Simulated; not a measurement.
# Na4O4C4N4, PBE: a self-consistent calculation at fixed positions

Program: an electronic-structure code (development build), plane waves with its own PAW datasets. The cell is a slab in vacuum. It was generated, and needn't be a real material.

## Input

Lengths are in Å, energies in eV and positions fractional. Keys for the starting density, mixing and convergence are left out.

```yaml
crystal:
  lattice:
    - [5.561763, 0.0, 0.0]
    - [-2.455786, 5.704025, 0.0]
    - [0.0, 0.0, 18.767402]
  atoms:
    - { symbol: Na, position: [0.513244, 0.751666, 0.049789] }
    - { symbol: Na, position: [0.501913, 0.249105, 0.148125] }
    - { symbol: Na, position: [0.493587, 0.761179, 0.235085] }
    - { symbol: Na, position: [0.508075, 0.231289, 0.328208] }
    - { symbol: O, position: [0.724669, 0.138406, 0.045578] }
    - { symbol: O, position: [0.756643, 0.660586, 0.137964] }
    - { symbol: O, position: [0.742449, 0.138645, 0.234909] }
    - { symbol: O, position: [0.7488, 0.644119, 0.324613] }
    - { symbol: C, position: [0.98535, 0.24322, 0.046572] }
    - { symbol: C, position: [0.99449, 0.75538, 0.14248] }
    - { symbol: C, position: [0.97701, 0.252877, 0.240399] }
    - { symbol: C, position: [0.977804, 0.742458, 0.331834] }
    - { symbol: "N", position: [0.237395, 0.317897, 0.045988] }
    - { symbol: "N", position: [0.242394, 0.830072, 0.141231] }
    - { symbol: "N", position: [0.25686, 0.335315, 0.238164] }
    - { symbol: "N", position: [0.205992, 0.824795, 0.331546] }
kpoints:
  mp_grid: { grid: [4, 3, 1], shift: [0.5, 0.0, 0.0] }
magnetization:
  spin_polarized: false
scf:
  occupations: { method: fermi_dirac }
  lower_state_search: "off"
hamiltonian:
  pseudopotentials: { kind: paw }
  xc: pbe
basis:
  ecutwfc: 420
```

## Result

- Free energy: -10756.3486 eV per cell, -672.2718 eV per atom (its zero depends on the PAW datasets)
- Energy extrapolated to zero smearing: -10756.3486 eV per cell
- Valence electrons: 96
- k-points at the start of the run: 6
- Spin: not polarised

Electrons near each atom are the smooth valence density's integral over a sphere (radii in Å: Na 1.40, O 0.95, C 1.06, N 1.02). The spheres may overlap, only waves up to 11 Å⁻¹ are summed, and the values aren't ionic charges.

| Atom | Electrons |
|---|---|
| Na 1 | 8.31 |
| Na 2 | 8.35 |
| Na 3 | 8.38 |
| Na 4 | 8.28 |
| O 5 | 5.79 |
| O 6 | 5.98 |
| O 7 | 5.98 |
| O 8 | 6.06 |
| C 9 | 4.70 |
| C 10 | 5.23 |
| C 11 | 4.79 |
| C 12 | 5.81 |
| N 13 | 5.04 |
| N 14 | 5.15 |
| N 15 | 4.82 |
| N 16 | 5.38 |

Long-wave Fourier components of the smooth valence density, as the integral over the cell of the density times exp(-iG·r), in electrons:

| h k l | d, Å | Re | Im |
|---|---|---|---|
| 0 0 1 | 18.767 | 28.2 | -70.1 |
| 0 0 2 | 9.384 | -21.5 | -20.0 |
| 0 0 3 | 6.256 | 10.3 | -3.31 |
| 0 1 0 | 5.704 | 2.49 | 0.70 |
| 0 1 1 | 5.457 | 3.83 | -4.38 |
| 0 1 -1 | 5.457 | -0.24 | -1.85 |
| 1 0 0 | 5.108 | -18.3 | 5.60 |
| 1 0 1 | 4.929 | -2.51 | 15.6 |
| 1 0 -1 | 4.929 | -10.3 | -11.6 |
| 1 -1 0 | 4.885 | -1.33 | -1.42 |
| 0 1 2 | 4.874 | -0.76 | -3.13 |
| 0 1 -2 | 4.874 | 1.66 | -0.78 |
| 1 -1 1 | 4.727 | -6.84 | 15.4 |
| 1 -1 -1 | 4.727 | 7.02 | 13.1 |

This state isn't known to be the ground state.
